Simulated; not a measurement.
# Zn2Ag2, r2SCAN: a self-consistent calculation at fixed positions

Program: an electronic-structure code (development build), plane waves with its own PAW datasets. The cell is strained, with displaced atoms. It was generated, and needn't be a real material.

## Input

Lengths are in Å, energies in eV and positions fractional. Keys for the starting density, mixing and convergence are left out.

```yaml
crystal:
  lattice:
    - [6.173033, 0.071738, -0.001216]
    - [0.035869, 3.056667, -0.054218]
    - [-0.000608, -0.054218, 3.056374]
  atoms:
    - { symbol: Zn, position: [0.254217, 0.47681, 0.486121] }
    - { symbol: Zn, position: [0.758772, 0.512955, 0.486926] }
    - { symbol: Ag, position: [0.995094, 0.00985, 0.016713] }
    - { symbol: Ag, position: [0.505231, 0.010651, 0.99609] }
kpoints:
  mp_grid: { grid: [3, 6, 6], shift: [0.0, 0.0, 0.5] }
magnetization:
  spin_polarized: false
scf:
  occupations: { method: fermi_dirac }
  lower_state_search: "off"
hamiltonian:
  pseudopotentials: { kind: paw }
  xc: r2scan
basis:
  ecutwfc: 500
```

## Result

- Free energy: -21859.1322 eV per cell, -5464.7831 eV per atom (its zero depends on the PAW datasets)
- Energy extrapolated to zero smearing: -21859.1160 eV per cell
- Valence electrons: 62
- k-points at the start of the run: 54
- Spin: not polarised

Electrons near each atom are the smooth valence density's integral over a sphere (radii in Å: Zn 1.40, Ag 1.40). The spheres may overlap, only waves up to 11 Å⁻¹ are summed, and the values aren't ionic charges.

| Atom | Electrons |
|---|---|
| Zn 1 | 11.44 |
| Zn 2 | 11.51 |
| Ag 3 | 18.32 |
| Ag 4 | 18.31 |

Long-wave Fourier components of the smooth valence density, as its integral over the cell times exp(-iG·r), in electrons:

| h k l | d, Å | Re | Im |
|---|---|---|---|
| 1 0 0 | 6.172 | 0.31 | 1.08 |
| 2 0 0 | 3.086 | 8.64 | 1.36 |
| 0 0 1 | 3.055 | 8.53 | -2.49 |
| 0 1 0 | 3.055 | 8.60 | -2.21 |
| 1 1 0 | 2.763 | -2.02 | 0.83 |
| 1 0 1 | 2.738 | -0.30 | -0.80 |
| 1 0 -1 | 2.738 | -0.28 | 2.30 |
| 1 -1 0 | 2.713 | 1.54 | 0.57 |
| 0 1 -1 | 2.199 | 32.4 | -1.17 |
| 2 1 0 | 2.197 | 32.3 | -1.92 |
| 2 0 1 | 2.171 | 32.1 | -0.74 |
| 2 0 -1 | 2.171 | 31.7 | -1.55 |
| 2 -1 0 | 2.146 | 31.5 | -0.39 |
| 0 1 1 | 2.123 | 31.0 | -0.33 |

This state isn't known to be the ground state.
